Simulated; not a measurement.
# MoMg, PBE: a self-consistent calculation at fixed positions

Program: an electronic-structure code (development build), plane waves with its own PAW datasets. The cell is a known structure type with other elements put in, then strained and with its atoms displaced. It was generated, and needn't be a real material.

## Input

Lengths are in Å, energies in eV and positions fractional. Keys for the starting density, mixing and convergence are left out.

```yaml
crystal:
  lattice:
    - [3.249177, 0.032449, 0.019413]
    - [0.032449, 3.259703, -0.009705]
    - [0.019413, -0.009705, 3.243677]
  atoms:
    - { symbol: Mo, position: [0.517671, 0.457927, 0.512247] }
    - { symbol: Mg, position: [0.988399, 0.041584, 0.939752] }
kpoints:
  mp_grid: { grid: [6, 6, 6], shift: [0.5, 0.0, 0.5] }
magnetization:
  spin_polarized: false
scf:
  occupations: { method: fermi_dirac }
  lower_state_search: "off"
hamiltonian:
  pseudopotentials: { kind: paw }
  xc: pbe
basis:
  ecutwfc: 420
```

## Result

- Free energy: -6877.6931 eV per cell, -3438.8466 eV per atom (its zero depends on the PAW datasets)
- Energy extrapolated to zero smearing: -6877.6486 eV per cell
- Valence electrons: 24
- k-points at the start of the run: 108
- Spin: not polarised

Electrons near each atom are the smooth valence density's integral over a sphere (radii in Å: Mo 1.40, Mg 1.40). The spheres may overlap, only waves up to 11 Å⁻¹ are summed, and the values aren't ionic charges.

| Atom | Electrons |
|---|---|
| Mo 1 | 12.51 |
| Mg 2 | 9.46 |

Long-wave Fourier components of the smooth valence density, as its integral over the cell times exp(-iG·r), in electrons:

| h k l | d, Å | Re | Im |
|---|---|---|---|
| 0 1 0 | 3.259 | -0.92 | -4.15 |
| 1 0 0 | 3.248 | -0.88 | 1.48 |
| 0 0 1 | 3.244 | -1.42 | 3.41 |
| 1 1 0 | 2.324 | 11.6 | -0.32 |
| 1 0 1 | 2.309 | 11.0 | 1.70 |
| 0 1 -1 | 2.306 | 10.1 | -1.89 |
| 0 1 1 | 2.292 | 11.5 | 1.74 |
| 1 0 -1 | 2.282 | 11.3 | -2.05 |
| 1 -1 0 | 2.278 | 10.8 | 0.06 |
| 1 1 1 | 1.893 | 1.52 | 0.74 |
| 1 1 -1 | 1.885 | 0.86 | -3.81 |
| 1 -1 1 | 1.875 | 0.69 | 5.22 |
| 1 -1 -1 | 1.853 | 1.85 | 0.85 |
| 0 2 0 | 1.630 | 6.82 | -0.99 |

This state isn't known to be the ground state.
